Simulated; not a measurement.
# Se2CrK, PBE: a self-consistent calculation at fixed positions

Program: an electronic-structure code (development build), plane waves with its own PAW datasets. The cell matches entry 4004049 of the Crystallography Open Database, at 1.010 times its volume per atom.

## Input

Lengths are in Å, energies in eV and positions fractional. Keys for the starting density, mixing and convergence are left out.

```yaml
crystal:
  lattice:
    - [0.0, 3.81388, 0.0]
    - [3.303233, -1.90694, 0.0]
    - [-1.099496, 1.90694, -7.416859]
  atoms:
    - { symbol: Se, position: [0.77273, 0.72715, 0.18169] }
    - { symbol: Se, position: [0.22727, 0.27285, 0.81831] }
    - { symbol: Cr, position: [0.5, 0.0, 0.0] }
    - { symbol: K, position: [0.0, 0.5, 0.5] }
kpoints:
  mp_grid: { grid: [6, 6, 3], shift: [0.0, 0.0, 0.5] }
magnetization:
  spin_polarized: false
scf:
  occupations: { method: fermi_dirac }
  lower_state_search: "off"
hamiltonian:
  pseudopotentials: { kind: paw }
  xc: pbe
basis:
  ecutwfc: 420
```

## Result

- Free energy: -15855.5865 eV per cell, -3963.8966 eV per atom (its zero depends on the PAW datasets)
- Energy extrapolated to zero smearing: -15855.4675 eV per cell
- Valence electrons: 55
- k-points at the start of the run: 56
- Spin: not polarised

Electrons near each atom are the smooth valence density's integral over a sphere (radii in Å: Se 1.40, Cr 1.40, K 1.40). The spheres may overlap, only waves up to 11 Å⁻¹ are summed, and the values aren't ionic charges.

| Atom | Electrons |
|---|---|
| Se 1 | 15.05 |
| Se 2 | 15.05 |
| Cr 3 | 13.22 |
| K 4 | 7.88 |

Long-wave Fourier components of the smooth valence density, as its integral over the cell times exp(-iG·r), in electrons:

| h k l | d, Å | Re | Im |
|---|---|---|---|
| 0 0 1 | 7.417 | 17.5 | 0.00 |
| 0 0 2 | 3.708 | 0.22 | 0.00 |
| 0 1 0 | 3.268 | 1.15 | 0.00 |
| 1 0 0 | 3.267 | -1.17 | 0.00 |
| 1 -1 1 | 3.267 | -1.17 | 0.00 |
| 1 0 1 | 3.167 | 6.70 | 0.00 |
| 1 -1 0 | 3.167 | 6.70 | 0.00 |
| 0 1 -1 | 3.166 | -6.70 | 0.00 |
| 0 1 1 | 2.841 | 31.4 | 0.00 |
| 1 0 -1 | 2.840 | -31.4 | 0.00 |
| 1 -1 2 | 2.840 | -31.4 | 0.00 |
| 1 0 2 | 2.652 | 8.97 | 0.00 |
| 1 -1 -1 | 2.652 | 8.97 | 0.00 |
| 0 1 -2 | 2.652 | -8.96 | 0.00 |

This state isn't known to be the ground state.
